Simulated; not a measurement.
# CsB, PBEsol: a self-consistent calculation at fixed positions

Program: an electronic-structure code (development build), plane waves with its own PAW datasets. The system is an isolated atom, molecule or cluster in a periodic box.

## Input

Lengths are in Å, energies in eV and positions fractional. Keys for the starting density, mixing and convergence are left out.

```yaml
crystal:
  lattice:
    - [11.805698, 0.0, 0.0]
    - [0.0, 11.805698, 0.0]
    - [0.0, 0.0, 11.805698]
  atoms:
    - { symbol: Cs, position: [0.5, 0.5, 0.37186499], spin: 0.5 }
    - { symbol: B, position: [0.5, 0.5, 0.62813501], spin: 0.5 }
kpoints:
  mp_grid: { grid: [1, 1, 1], shift: [0.0, 0.0, 0.0] }
magnetization:
  spin_polarized: true
scf:
  occupations: { method: gaussian, width: 0.0358 }
hamiltonian:
  pseudopotentials: { kind: paw }
  xc: pbesol
basis:
  ecutwfc: 420
total_charge: 1
```

## Result

- Free energy: -5729.1192 eV per cell, -2864.5596 eV per atom (its zero depends on the PAW datasets)
- Energy extrapolated to zero smearing: -5729.1192 eV per cell
- Valence electrons: 11
- k-points at the start of the run: 1
- Spin: collinear
- Total spin moment of the cell: about 1.0 μB

Electrons near each atom are the smooth valence density's integral over a sphere (radii in Å: Cs 1.40, B 1.15). The spheres may overlap, only waves up to 11 Å⁻¹ are summed, and the values aren't ionic charges. The spin moments are the program's own, from other spheres that don't overlap.

| Atom | Electrons | Spin moment, μB |
|---|---|---|
| Cs 1 | 6.68 | 0.04 |
| B 2 | 1.90 | 0.71 |

Long-wave Fourier components of the smooth valence density, as its integral over the cell times exp(-iG·r), in electrons:

| h k l | d, Å | Re | Im |
|---|---|---|---|
| 0 0 1 | 11.806 | -7.16 | -3.56 |
| 0 1 0 | 11.806 | -10.4 | 0.00 |
| 1 0 0 | 11.806 | -10.4 | 0.00 |
| 0 1 1 | 8.348 | 6.75 | 3.34 |
| 0 1 -1 | 8.348 | 6.75 | -3.34 |
| 1 0 1 | 8.348 | 6.75 | 3.34 |
| 1 0 -1 | 8.348 | 6.75 | -3.34 |
| 1 1 0 | 8.348 | 9.79 | 0.00 |
| 1 -1 0 | 8.348 | 9.79 | 0.00 |
| 1 1 1 | 6.816 | -6.37 | -3.13 |
| 1 1 -1 | 6.816 | -6.37 | 3.13 |
| 1 -1 1 | 6.816 | -6.37 | -3.13 |
| 1 -1 -1 | 6.816 | -6.37 | 3.13 |
| 0 0 2 | 5.903 | -0.26 | 4.17 |

This state isn't known to be the ground state.
